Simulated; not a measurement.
# In4Ca2As4, a composed functional: a self-consistent calculation at fixed positions

Program: an electronic-structure code (development build), plane waves with its own PAW datasets. The cell is a known structure type with other elements put in, at an estimated volume. It was generated, and needn't be a real material.

## Input

Lengths are in Å, energies in eV and positions fractional. Keys for the starting density, mixing and convergence are left out.

```yaml
crystal:
  lattice:
    - [2.06348, 3.57405, 0.0]
    - [-2.06348, 3.57405, 0.0]
    - [0.0, 0.0, 17.701495]
  atoms:
    - { symbol: In, position: [0.33333, 0.33334, 0.1736] }
    - { symbol: In, position: [0.66667, 0.66666, 0.6736] }
    - { symbol: In, position: [0.33333, 0.33334, 0.3264] }
    - { symbol: In, position: [0.66667, 0.66666, 0.8264] }
    - { symbol: Ca, position: [0.0, 0.0, 0.0] }
    - { symbol: Ca, position: [0.0, 0.0, 0.5] }
    - { symbol: As, position: [0.33333, 0.33334, 0.60916] }
    - { symbol: As, position: [0.66667, 0.66666, 0.10916] }
    - { symbol: As, position: [0.33333, 0.33334, 0.89084] }
    - { symbol: As, position: [0.66667, 0.66666, 0.39084] }
kpoints:
  mp_grid: { grid: [3, 3, 1], shift: [0, 0, 0] }
magnetization:
  spin_polarized: false
scf:
  occupations: { method: fermi_dirac, width: 0.0155 }
hamiltonian:
  pseudopotentials: { kind: paw }
  xc:
    exchange: pbe
    correlation: pbe
    exx: { coeff: 0.195, omega: 0.284 }
basis:
  ecutwfc: 420
```

## Result

The hybrid ran on the mesh above. Its free energy and density were then corrected to a 5×5×1 mesh, by adding the change that a PBE run showed between the two meshes.

- Free energy: -45472.7677 eV per cell, -4547.2768 eV per atom (its zero depends on the PAW datasets)
- Valence electrons: 132
- k-points at the start of the run: 3
- Spin: not polarised

Electrons near each atom are the smooth valence density's integral over a sphere (radii in Å: In 1.40, Ca 1.40, As 1.40). The spheres may overlap, only waves up to 11 Å⁻¹ are summed, and the values aren't ionic charges.

| Atom | Electrons |
|---|---|
| In 1 | 11.55 |
| In 2 | 11.55 |
| In 3 | 11.55 |
| In 4 | 11.55 |
| Ca 5 | 8.39 |
| Ca 6 | 8.39 |
| As 7 | 14.23 |
| As 8 | 14.23 |
| As 9 | 14.23 |
| As 10 | 14.23 |

Long-wave Fourier components of the smooth valence density, as its integral over the cell times exp(-iG·r), in electrons:

| h k l | d, Å | Re | Im |
|---|---|---|---|
| 0 0 2 | 8.851 | 1.83 | 0.00 |
| 0 0 4 | 4.425 | -44.2 | 0.00 |
| 1 0 0 | 3.574 | -27.3 | 0.00 |
| 0 1 0 | 3.574 | -27.3 | 0.00 |
| 1 1 0 | 3.574 | -27.3 | 0.00 |
| 1 0 1 | 3.503 | -1.82 | 0.00 |
| 1 0 -1 | 3.503 | 1.82 | 0.00 |
| 0 1 1 | 3.503 | -1.82 | 0.00 |
| 0 1 -1 | 3.503 | 1.82 | 0.00 |
| 1 1 1 | 3.503 | 1.82 | 0.00 |
| 1 1 -1 | 3.503 | -1.82 | 0.00 |
| 1 0 2 | 3.314 | 17.2 | 0.00 |
| 1 0 -2 | 3.314 | 17.2 | 0.00 |
| 0 1 2 | 3.314 | 17.2 | 0.00 |

This state isn't known to be the ground state.
